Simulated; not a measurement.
# Sn8O15, PBE: a self-consistent calculation at fixed positions

Program: an electronic-structure code (development build), plane waves with its own PAW datasets. The cell is a crystal's, with a point defect. It was generated, and needn't be a real material.

## Input

Lengths are in Å, energies in eV and positions fractional. Keys for the starting density, mixing and convergence are left out.

```yaml
crystal:
  lattice:
    - [4.80524668, 4.80524668, 0.0]
    - [-4.80524668, 4.80524668, 0.0]
    - [0.0, 0.0, 6.34292562]
  atoms:
    - { symbol: Sn, position: [0.0, 0.0, 0.0], spin: 0.3333 }
    - { symbol: Sn, position: [0.0, 0.0, 0.5], spin: 0.3333 }
    - { symbol: Sn, position: [0.5, 0.5, 0.0] }
    - { symbol: Sn, position: [0.5, 0.5, 0.5] }
    - { symbol: Sn, position: [0.5, 0.0, 0.25] }
    - { symbol: Sn, position: [0.5, 0.0, 0.75] }
    - { symbol: Sn, position: [0.0, 0.5, 0.25] }
    - { symbol: Sn, position: [0.0, 0.5, 0.75], spin: 0.3333 }
    - { symbol: O, position: [0.304, 0.0, 0.0] }
    - { symbol: O, position: [0.304, 0.0, 0.5] }
    - { symbol: O, position: [0.804, 0.5, 0.0] }
    - { symbol: O, position: [0.804, 0.5, 0.5] }
    - { symbol: O, position: [0.696, 0.0, 0.0] }
    - { symbol: O, position: [0.696, 0.0, 0.5] }
    - { symbol: O, position: [0.196, 0.5, 0.0] }
    - { symbol: O, position: [0.196, 0.5, 0.5] }
    - { symbol: O, position: [0.5, 0.696, 0.25] }
    - { symbol: O, position: [0.5, 0.696, 0.75] }
    - { symbol: O, position: [0.0, 0.196, 0.25] }
    - { symbol: O, position: [0.0, 0.196, 0.75] }
    - { symbol: O, position: [0.5, 0.304, 0.25] }
    - { symbol: O, position: [0.5, 0.304, 0.75] }
    - { symbol: O, position: [0.0, 0.804, 0.25] }
kpoints:
  mp_grid: { grid: [3, 3, 3], shift: [0.5, 0.5, 0.0] }
magnetization:
  spin_polarized: true
scf:
  occupations: { method: fermi_dirac }
hamiltonian:
  pseudopotentials: { kind: paw }
  xc: pbe
basis:
  ecutwfc: 420
total_charge: 1
```

## Result

- Free energy: -56712.9121 eV per cell, -2465.7788 eV per atom (its zero depends on the PAW datasets)
- Energy extrapolated to zero smearing: -56712.8679 eV per cell
- Valence electrons: 201
- k-points at the start of the run: 8
- Spin: collinear, with every site's spin moment under 0.01 μB

Electrons near each atom are the smooth valence density's integral over a sphere (radii in Å: Sn 1.40, O 0.95). The spheres may overlap, only waves up to 11 Å⁻¹ are summed, and the values aren't ionic charges.

| Atom | Electrons |
|---|---|
| Sn 1 | 12.52 |
| Sn 2 | 12.52 |
| Sn 3 | 12.65 |
| Sn 4 | 12.65 |
| Sn 5 | 12.64 |
| Sn 6 | 12.65 |
| Sn 7 | 12.65 |
| Sn 8 | 12.51 |
| O 9 | 5.74 |
| O 10 | 5.74 |
| O 11 | 5.73 |
| O 12 | 5.73 |
| O 13 | 5.74 |
| O 14 | 5.74 |
| O 15 | 5.73 |
| O 16 | 5.73 |
| O 17 | 5.75 |
| O 18 | 5.75 |
| O 19 | 5.75 |
| O 20 | 5.73 |
| O 21 | 5.74 |
| O 22 | 5.75 |
| O 23 | 5.73 |

Long-wave Fourier components of the smooth valence density, as its integral over the cell times exp(-iG·r), in electrons:

| h k l | d, Å | Re | Im |
|---|---|---|---|
| 0 1 0 | 6.796 | -1.92 | -5.45 |
| 1 0 0 | 6.796 | -5.84 | 0.00 |
| 0 0 1 | 6.343 | 0.00 | -5.75 |
| 1 1 0 | 4.805 | -1.78 | -5.17 |
| 1 -1 0 | 4.805 | -1.78 | 5.17 |
| 0 1 1 | 4.637 | 5.14 | -1.80 |
| 0 1 -1 | 4.637 | -5.14 | 1.80 |
| 1 0 1 | 4.637 | 0.00 | -5.46 |
| 1 0 -1 | 4.637 | 0.00 | 5.46 |
| 1 1 1 | 3.830 | 4.80 | -1.69 |
| 1 1 -1 | 3.830 | -4.80 | 1.69 |
| 1 -1 1 | 3.830 | -4.80 | -1.69 |
| 1 -1 -1 | 3.830 | 4.80 | 1.69 |
| 0 2 0 | 3.398 | 82.4 | -3.09 |

This state isn't known to be the ground state.
